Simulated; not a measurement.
# Sr2Cl4O8, PBE: a self-consistent calculation at fixed positions

Program: an electronic-structure code (development build), plane waves with its own PAW datasets. The cell is strained, with displaced atoms. It was generated, and needn't be a real material.

## Input

Lengths are in Å, energies in eV and positions fractional. Keys for the starting density, mixing and convergence are left out.

```yaml
crystal:
  lattice:
    - [6.018971, 0.077601, -0.054311]
    - [2.926745, -6.269161, 0.020364]
    - [0.0543, 0.044559, -6.061124]
  atoms:
    - { symbol: Sr, position: [0.237692, 0.506871, 0.739939] }
    - { symbol: Sr, position: [0.721924, 0.515633, 0.252709] }
    - { symbol: Cl, position: [0.570952, 0.862431, 0.741189] }
    - { symbol: Cl, position: [0.925632, 0.137369, 0.756707] }
    - { symbol: Cl, position: [0.431811, 0.158542, 0.266512] }
    - { symbol: Cl, position: [0.074095, 0.860066, 0.259915] }
    - { symbol: O, position: [0.48582, 0.707449, 0.89945] }
    - { symbol: O, position: [0.012578, 0.302392, 0.898049] }
    - { symbol: O, position: [0.696984, 0.285495, 0.605696] }
    - { symbol: O, position: [0.78271, 0.702157, 0.594484] }
    - { symbol: O, position: [0.50242, 0.294374, 0.108788] }
    - { symbol: O, position: [0.991722, 0.712521, 0.105251] }
    - { symbol: O, position: [0.27317, 0.728397, 0.41294] }
    - { symbol: O, position: [0.176656, 0.317379, 0.396752] }
kpoints:
  mp_grid: { grid: [4, 3, 3], shift: [0.0, 0.0, 0.0] }
magnetization:
  spin_polarized: false
scf:
  occupations: { method: fermi_dirac }
  lower_state_search: "off"
hamiltonian:
  pseudopotentials: { kind: paw }
  xc: pbe
basis:
  ecutwfc: 420
```

## Result

- Free energy: -15936.9981 eV per cell, -1138.3570 eV per atom (its zero depends on the PAW datasets)
- Energy extrapolated to zero smearing: -15936.9981 eV per cell
- Valence electrons: 96
- k-points at the start of the run: 19
- Spin: not polarised

Electrons near each atom are the smooth valence density's integral over a sphere (radii in Å: Sr 1.40, Cl 1.28, O 0.95). The spheres may overlap, only waves up to 11 Å⁻¹ are summed, and the values aren't ionic charges.

| Atom | Electrons |
|---|---|
| Sr 1 | 8.02 |
| Sr 2 | 8.01 |
| Cl 3 | 7.12 |
| Cl 4 | 6.86 |
| Cl 5 | 7.31 |
| Cl 6 | 7.48 |
| O 7 | 5.66 |
| O 8 | 5.64 |
| O 9 | 5.67 |
| O 10 | 5.79 |
| O 11 | 5.85 |
| O 12 | 5.72 |
| O 13 | 5.88 |
| O 14 | 5.67 |

Long-wave Fourier components of the smooth valence density, as its integral over the cell times exp(-iG·r), in electrons:

| h k l | d, Å | Re | Im |
|---|---|---|---|
| 0 1 0 | 6.306 | -13.7 | 1.20 |
| 0 0 1 | 6.060 | -2.14 | -0.03 |
| 1 0 0 | 5.486 | 0.17 | -0.38 |
| 1 1 0 | 5.377 | 0.50 | 0.94 |
| 0 1 -1 | 4.401 | -0.15 | -1.09 |
| 0 1 1 | 4.338 | 0.13 | -0.23 |
| 1 0 1 | 4.113 | -6.14 | 0.43 |
| 1 1 1 | 4.041 | 7.19 | -0.89 |
| 1 0 -1 | 4.022 | 5.84 | -0.02 |
| 1 1 -1 | 4.003 | -6.59 | 0.00 |
| 1 -1 0 | 3.489 | -0.39 | 0.26 |
| 1 2 0 | 3.405 | 3.90 | 1.29 |
| 0 2 0 | 3.153 | -23.9 | 1.21 |
| 1 -1 1 | 3.053 | -26.1 | -1.96 |

This state isn't known to be the ground state.
